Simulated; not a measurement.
# S4Tl2Sn2, r2SCAN: a self-consistent calculation at fixed positions

Program: an electronic-structure code (development build), plane waves with its own PAW datasets. The cell is a known structure type with other elements put in, then strained and with its atoms displaced. It was generated, and needn't be a real material.

## Input

Lengths are in Å, energies in eV and positions fractional. Keys for the starting density, mixing and convergence are left out.

```yaml
crystal:
  lattice:
    - [3.517834, -0.010186, 0.015519]
    - [-1.767738, 3.017917, 0.023228]
    - [0.081096, 0.18698, 17.943229]
  atoms:
    - { symbol: S, position: [0.020841, 0.036238, 0.155449] }
    - { symbol: S, position: [0.06578, 0.00533, 0.660496] }
    - { symbol: S, position: [0.92268, 0.935308, 0.338594] }
    - { symbol: S, position: [0.01243, 0.029411, 0.835206] }
    - { symbol: Tl, position: [0.34008, 0.674755, 0.256179] }
    - { symbol: Tl, position: [0.728913, 0.394547, 0.748634] }
    - { symbol: Sn, position: [0.005491, 0.995258, 0.98988] }
    - { symbol: Sn, position: [0.016246, 0.998769, 0.498713] }
kpoints:
  mp_grid: { grid: [6, 6, 1], shift: [0.0, 0.5, 0.0] }
magnetization:
  spin_polarized: false
scf:
  occupations: { method: gaussian, width: 0.0371 }
  lower_state_search: "off"
hamiltonian:
  pseudopotentials: { kind: paw }
  xc: r2scan
basis:
  ecutwfc: 500
```

## Result

- Free energy: -38615.6658 eV per cell, -4826.9582 eV per atom (its zero depends on the PAW datasets)
- Energy extrapolated to zero smearing: -38615.6642 eV per cell
- Valence electrons: 78
- k-points at the start of the run: 18
- Spin: not polarised

Electrons near each atom are the smooth valence density's integral over a sphere (radii in Å: S 1.32, Tl 1.40, Sn 1.40). The spheres may overlap, only waves up to 11 Å⁻¹ are summed, and the values aren't ionic charges.

| Atom | Electrons |
|---|---|
| S 1 | 5.22 |
| S 2 | 5.41 |
| S 3 | 5.49 |
| S 4 | 5.44 |
| Tl 5 | 11.46 |
| Tl 6 | 11.51 |
| Sn 7 | 11.97 |
| Sn 8 | 11.96 |

Long-wave Fourier components of the smooth valence density, as its integral over the cell times exp(-iG·r), in electrons:

| h k l | d, Å | Re | Im |
|---|---|---|---|
| 0 0 1 | 17.940 | -0.57 | 0.94 |
| 0 0 2 | 8.970 | -7.55 | 2.22 |
| 0 0 3 | 5.980 | 1.35 | 1.10 |
| 0 0 4 | 4.485 | 28.8 | 1.20 |
| 0 0 5 | 3.588 | -2.57 | 2.91 |
| 1 -1 0 | 3.046 | 19.7 | -1.66 |
| 1 0 0 | 3.030 | 21.7 | -0.43 |
| 0 1 0 | 3.012 | 17.8 | 2.09 |
| 1 -1 -1 | 3.004 | -12.6 | 0.50 |
| 1 -1 1 | 3.001 | 13.2 | 1.26 |
| 1 0 1 | 2.997 | -10.4 | 3.71 |
| 0 0 6 | 2.990 | 12.6 | 5.65 |
| 0 1 1 | 2.981 | 11.4 | -2.62 |
| 1 0 -1 | 2.979 | 11.2 | -3.04 |

This state isn't known to be the ground state.
